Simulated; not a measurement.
# P4C2Si2, a composed functional: a self-consistent calculation at fixed positions

Program: an electronic-structure code (development build), plane waves with its own PAW datasets. The cell is a known structure type with other elements put in, at an estimated volume, with no exact symmetry. It was generated, and needn't be a real material.

## Input

Lengths are in Å, energies in eV and positions fractional. Keys for the starting density, mixing and convergence are left out.

```yaml
crystal:
  lattice:
    - [0.06839077, 5.63629263, -0.05047203]
    - [5.61980303, 0.06839077, -0.00819938]
    - [2.8513304, 2.8968721, -5.02247233]
  atoms:
    - { symbol: P, position: [0.436894, 0.42036, 0.659666] }
    - { symbol: P, position: [0.642026, 0.083402, 0.243165] }
    - { symbol: P, position: [0.870264, 0.907794, 0.737044] }
    - { symbol: P, position: [0.178981, 0.598555, 0.25689] }
    - { symbol: C, position: [0.535416, 0.526689, 0.963646] }
    - { symbol: C, position: [0.264937, 0.749948, 0.488563] }
    - { symbol: Si, position: [0.989388, 0.991836, 0.99098] }
    - { symbol: Si, position: [0.788177, 0.234762, 0.509304] }
kpoints:
  mp_grid: { grid: [4, 4, 4], shift: [0.0, 0.0, 0.5] }
magnetization:
  spin_polarized: false
scf:
  occupations: { method: fermi_dirac }
  lower_state_search: "off"
hamiltonian:
  pseudopotentials: { kind: paw }
  xc: { exchange: r2scan, correlation: pbesol }
basis:
  ecutwfc: 500
```

## Result

- Free energy: -4823.4475 eV per cell, -602.9309 eV per atom (its zero depends on the PAW datasets)
- Energy extrapolated to zero smearing: -4823.4145 eV per cell
- Valence electrons: 36
- k-points at the start of the run: 32
- Spin: not polarised

Electrons near each atom are the smooth valence density's integral over a sphere (radii in Å: P 1.39, C 1.06, Si 1.40). The spheres may overlap, only waves up to 11 Å⁻¹ are summed, and the values aren't ionic charges.

| Atom | Electrons |
|---|---|
| P 1 | 4.38 |
| P 2 | 4.46 |
| P 3 | 4.82 |
| P 4 | 4.33 |
| C 5 | 3.16 |
| C 6 | 3.28 |
| Si 7 | 3.37 |
| Si 8 | 3.76 |

Long-wave Fourier components of the smooth valence density, as its integral over the cell times exp(-iG·r), in electrons:

| h k l | d, Å | Re | Im |
|---|---|---|---|
| 0 0 1 | 4.992 | -2.18 | 0.32 |
| 1 0 1 | 4.945 | -1.96 | 2.28 |
| 0 1 1 | 4.902 | 0.67 | -0.10 |
| 0 1 0 | 4.891 | -0.44 | 1.89 |
| 1 0 0 | 4.870 | -1.93 | 0.81 |
| 1 1 1 | 4.028 | -0.18 | 0.87 |
| 1 -1 0 | 3.931 | 0.56 | 3.34 |
| 1 1 2 | 3.157 | 7.75 | -7.20 |
| 1 1 0 | 3.113 | 8.31 | 6.00 |
| 1 -1 1 | 3.105 | 6.73 | 6.73 |
| 1 -1 -1 | 3.073 | 4.16 | -7.83 |
| 1 0 2 | 2.888 | -1.04 | -1.09 |
| 0 1 2 | 2.867 | -2.94 | 0.78 |
| 0 1 -1 | 2.860 | -0.58 | -0.29 |

This state isn't known to be the ground state.
